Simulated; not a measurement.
# Si2Os2Ho, PBE: a self-consistent calculation at fixed positions

Program: an electronic-structure code (development build), plane waves with its own PAW datasets. The cell is strained, with displaced atoms. It was generated, and needn't be a real material.

## Input

Lengths are in Å, energies in eV and positions fractional. Keys for the starting density, mixing and convergence are left out.

```yaml
crystal:
  lattice:
    - [0.043707, 4.112767, 0.055886]
    - [4.162216, 0.043707, 0.019773]
    - [2.079791, 2.012747, -4.840129]
  atoms:
    - { symbol: Si, position: [0.408577, 0.405989, 0.237151] }
    - { symbol: Si, position: [0.595728, 0.611339, 0.765801] }
    - { symbol: Os, position: [0.73379, 0.237097, 0.523009] }
    - { symbol: Os, position: [0.243957, 0.785811, 0.478796] }
    - { symbol: Ho, position: [0.01162, 0.011111, 0.982823] }
kpoints:
  mp_grid: { grid: [5, 5, 4], shift: [0.0, 0.5, 0.5] }
magnetization:
  spin_polarized: false
scf:
  occupations: { method: fermi_dirac }
  lower_state_search: "off"
hamiltonian:
  pseudopotentials: { kind: paw }
  xc: pbe
basis:
  ecutwfc: 420
```

## Result

- Free energy: -35360.4538 eV per cell, -7072.0908 eV per atom (its zero depends on the PAW datasets)
- Energy extrapolated to zero smearing: -35360.0891 eV per cell
- Valence electrons: 61
- k-points at the start of the run: 50
- Spin: not polarised

Electrons near each atom are the smooth valence density's integral over a sphere (radii in Å: Si 1.40, Os 1.40, Ho 1.40). The spheres may overlap, only waves up to 11 Å⁻¹ are summed, and the values aren't ionic charges.

| Atom | Electrons |
|---|---|
| Si 1 | 4.08 |
| Si 2 | 4.07 |
| Os 3 | 15.07 |
| Os 4 | 15.04 |
| Ho 5 | 18.99 |

Long-wave Fourier components of the smooth valence density, as its integral over the cell times exp(-iG·r), in electrons:

| h k l | d, Å | Re | Im |
|---|---|---|---|
| 0 0 1 | 4.877 | -7.69 | 2.01 |
| 0 1 0 | 3.840 | 16.1 | -1.18 |
| 1 0 0 | 3.825 | 11.8 | -1.16 |
| 0 1 1 | 3.815 | 12.9 | 0.78 |
| 1 0 1 | 3.752 | 10.9 | 0.43 |
| 1 1 1 | 2.956 | -2.45 | -0.50 |
| 1 -1 0 | 2.894 | -2.01 | -2.45 |
| 1 0 -1 | 2.584 | 15.1 | -1.98 |
| 0 1 -1 | 2.573 | 8.18 | -1.87 |
| 1 1 0 | 2.557 | 27.1 | -1.75 |
| 0 1 2 | 2.551 | 10.8 | 1.84 |
| 1 0 2 | 2.517 | 16.1 | 1.86 |
| 1 -1 -1 | 2.503 | 26.3 | 0.87 |
| 1 1 2 | 2.499 | 26.1 | 0.68 |

This state isn't known to be the ground state.
